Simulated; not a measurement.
# La2Si2O8, r2SCAN: a self-consistent calculation at fixed positions

Program: an electronic-structure code (development build), plane waves with its own PAW datasets. The cell is a known structure type with other elements put in, then strained and with its atoms displaced. It was generated, and needn't be a real material.

## Input

Lengths are in Å, energies in eV and positions fractional. Keys for the starting density, mixing and convergence are left out.

```yaml
crystal:
  lattice:
    - [-3.605317, 3.487003, 3.15198]
    - [3.667876, -3.440924, 3.170582]
    - [3.584201, 3.419808, -3.099965]
  atoms:
    - { symbol: La, position: [0.994142, 0.994286, 0.988536] }
    - { symbol: La, position: [0.747342, 0.248502, 0.501316] }
    - { symbol: Si, position: [0.504948, 0.497426, 0.00242] }
    - { symbol: Si, position: [0.253374, 0.74951, 0.504299] }
    - { symbol: O, position: [0.512348, 0.34605, 0.167214] }
    - { symbol: O, position: [0.094283, 0.416382, 0.33522] }
    - { symbol: O, position: [0.178717, 0.345759, 0.828335] }
    - { symbol: O, position: [0.102102, 0.770474, 0.672997] }
    - { symbol: O, position: [0.23985, 0.914248, 0.340941] }
    - { symbol: O, position: [0.653881, 0.491135, 0.842153] }
    - { symbol: O, position: [0.564629, 0.895688, 0.655637] }
    - { symbol: O, position: [0.650849, 0.821809, 0.180777] }
kpoints:
  mp_grid: { grid: [4, 4, 4], shift: [0.0, 0.5, 0.0] }
magnetization:
  spin_polarized: false
scf:
  occupations: { method: fermi_dirac, width: 0.0152 }
  lower_state_search: "off"
hamiltonian:
  pseudopotentials: { kind: paw }
  xc: r2scan
basis:
  ecutwfc: 500
```

## Result

- Free energy: -18368.3436 eV per cell, -1530.6953 eV per atom (its zero depends on the PAW datasets)
- Energy extrapolated to zero smearing: -18368.3383 eV per cell
- Valence electrons: 78
- k-points at the start of the run: 32
- Spin: not polarised

Electrons near each atom are the smooth valence density's integral over a sphere (radii in Å: La 1.40, Si 1.40, O 0.95). The spheres may overlap, only waves up to 11 Å⁻¹ are summed, and the values aren't ionic charges.

| Atom | Electrons |
|---|---|
| La 1 | 8.21 |
| La 2 | 8.23 |
| Si 3 | 9.41 |
| Si 4 | 9.04 |
| O 5 | 5.96 |
| O 6 | 5.80 |
| O 7 | 5.88 |
| O 8 | 5.88 |
| O 9 | 5.89 |
| O 10 | 5.94 |
| O 11 | 5.97 |
| O 12 | 5.80 |

Long-wave Fourier components of the smooth valence density, as its integral over the cell times exp(-iG·r), in electrons:

| h k l | d, Å | Re | Im |
|---|---|---|---|
| 1 -1 0 | 5.016 | 0.70 | 0.09 |
| 0 0 1 | 4.985 | -0.78 | 0.38 |
| 0 1 0 | 4.812 | 0.54 | -0.14 |
| 1 0 -1 | 4.719 | -0.35 | -0.53 |
| 1 0 0 | 4.698 | -0.60 | -0.14 |
| 0 1 -1 | 4.629 | -0.45 | -0.14 |
| 1 -1 -1 | 3.626 | 22.8 | -0.89 |
| 1 -1 1 | 3.453 | 22.4 | -1.05 |
| 1 1 -1 | 3.161 | 0.98 | -0.17 |
| 0 1 1 | 2.885 | -5.85 | -4.29 |
| 1 -2 0 | 2.880 | -4.84 | 3.73 |
| 2 -1 -1 | 2.856 | -3.78 | -3.88 |
| 1 0 -2 | 2.829 | -4.30 | -4.73 |
| 1 0 1 | 2.815 | -3.13 | 5.31 |

This state isn't known to be the ground state.
